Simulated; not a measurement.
# Au5Ca, HSE06: a self-consistent calculation at fixed positions

Program: an electronic-structure code (development build), plane waves with its own PAW datasets. The cell is strained, with displaced atoms. It was generated, and needn't be a real material.

## Input

Lengths are in Å, energies in eV and positions fractional. Keys for the starting density, mixing and convergence are left out.

```yaml
crystal:
  lattice:
    - [0.109585, 3.981683, 4.0924]
    - [4.023873, 0.198274, 4.003711]
    - [4.031285, 3.900406, 0.190862]
  atoms:
    - { symbol: Au, position: [0.237476, 0.25217, 0.251314] }
    - { symbol: Ca, position: [0.007679, 0.991377, 0.001283] }
    - { symbol: Au, position: [0.61289, 0.628547, 0.628922] }
    - { symbol: Au, position: [0.126529, 0.623172, 0.621013] }
    - { symbol: Au, position: [0.627986, 0.625354, 0.113774] }
    - { symbol: Au, position: [0.636563, 0.108272, 0.619984] }
kpoints:
  mp_grid: { grid: [2, 2, 2], shift: [0, 0, 0] }
magnetization:
  spin_polarized: false
scf:
  occupations: { method: fermi_dirac }
hamiltonian:
  pseudopotentials: { kind: paw }
  xc: hse06
basis:
  ecutwfc: 420
```

## Result

The hybrid ran on the mesh above. Its free energy and density were then corrected to a 4×4×4 mesh, by adding the change that a PBE run showed between the two meshes.

- Free energy: -67581.1749 eV per cell, -11263.5291 eV per atom (its zero depends on the PAW datasets)
- Valence electrons: 105
- k-points at the start of the run: 8
- Spin: not polarised

Electrons near each atom are the smooth valence density's integral over a sphere (radii in Å: Au 1.40, Ca 1.40). The spheres may overlap, only waves up to 11 Å⁻¹ are summed, and the values aren't ionic charges.

| Atom | Electrons |
|---|---|
| Au 1 | 17.69 |
| Ca 2 | 8.35 |
| Au 3 | 17.88 |
| Au 4 | 17.94 |
| Au 5 | 17.98 |
| Au 6 | 17.98 |

Long-wave Fourier components of the smooth valence density, as its integral over the cell times exp(-iG·r), in electrons:

| h k l | d, Å | Re | Im |
|---|---|---|---|
| 1 1 1 | 4.720 | -14.0 | -7.62 |
| 1 0 0 | 4.550 | -12.9 | 5.97 |
| 0 0 1 | 4.423 | -13.8 | 6.57 |
| 0 1 0 | 4.408 | -13.1 | 7.91 |
| 0 1 1 | 3.970 | -10.6 | 0.50 |
| 1 1 0 | 3.944 | -7.51 | -0.87 |
| 1 0 1 | 3.833 | -8.22 | -1.35 |
| 2 1 1 | 2.852 | 16.4 | 0.12 |
| 1 2 1 | 2.833 | 16.5 | -0.24 |
| 1 1 2 | 2.798 | 16.2 | 0.73 |
| 1 0 -1 | 2.765 | 15.9 | 2.04 |
| 1 -1 0 | 2.719 | 15.8 | 3.46 |
| 0 1 -1 | 2.656 | 15.4 | 0.13 |
| 2 2 1 | 2.446 | 20.3 | -21.5 |

This state isn't known to be the ground state.
